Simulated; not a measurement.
# Pt3Lu, PBE: a self-consistent calculation at fixed positions

Program: an electronic-structure code (development build), plane waves with its own PAW datasets. The cell matches entry 1523563 of the Crystallography Open Database, at 1.018 times its volume per atom.

## Input

Lengths are in Å, energies in eV and positions fractional. Keys for the starting density, mixing and convergence are left out.

```yaml
crystal:
  lattice:
    - [4.05134, 0.0, 0.0]
    - [0.0, 4.05134, 0.0]
    - [0.0, 0.0, 4.05134]
  atoms:
    - { symbol: Pt, position: [0.0, 0.5, 0.5] }
    - { symbol: Pt, position: [0.5, 0.0, 0.5] }
    - { symbol: Pt, position: [0.5, 0.5, 0.0] }
    - { symbol: Lu, position: [0.0, 0.0, 0.0] }
kpoints:
  mp_grid: { grid: [5, 5, 5], shift: [0.0, 0.0, 0.0] }
magnetization:
  spin_polarized: false
scf:
  occupations: { method: fermi_dirac }
  lower_state_search: "off"
hamiltonian:
  pseudopotentials: { kind: paw }
  xc: pbe
basis:
  ecutwfc: 420
```

## Result

- Free energy: -52305.6237 eV per cell, -13076.4059 eV per atom (its zero depends on the PAW datasets)
- Energy extrapolated to zero smearing: -52305.5944 eV per cell
- Valence electrons: 79
- k-points at the start of the run: 10
- Spin: not polarised

Electrons near each atom are the smooth valence density's integral over a sphere (radii in Å: Pt 1.40, Lu 1.40). The spheres may overlap, only waves up to 11 Å⁻¹ are summed, and the values aren't ionic charges.

| Atom | Electrons |
|---|---|
| Pt 1 | 17.05 |
| Pt 2 | 17.05 |
| Pt 3 | 17.05 |
| Lu 4 | 23.19 |

Long-wave Fourier components of the smooth valence density, as its integral over the cell times exp(-iG·r), in electrons:

| h k l | d, Å | Re | Im |
|---|---|---|---|
| 0 0 1 | 4.051 | 6.42 | 0.00 |
| 0 1 0 | 4.051 | 6.42 | 0.00 |
| 1 0 0 | 4.051 | 6.42 | 0.00 |
| 0 1 1 | 2.865 | 6.34 | 0.00 |
| 0 1 -1 | 2.865 | 6.34 | 0.00 |
| 1 0 1 | 2.865 | 6.34 | 0.00 |
| 1 0 -1 | 2.865 | 6.34 | 0.00 |
| 1 1 0 | 2.865 | 6.34 | 0.00 |
| 1 -1 0 | 2.865 | 6.34 | 0.00 |
| 1 1 1 | 2.339 | 38.8 | 0.00 |
| 1 1 -1 | 2.339 | 38.8 | 0.00 |
| 1 -1 1 | 2.339 | 38.8 | 0.00 |
| 1 -1 -1 | 2.339 | 38.8 | 0.00 |
| 0 0 2 | 2.026 | 32.2 | 0.00 |

This state isn't known to be the ground state.
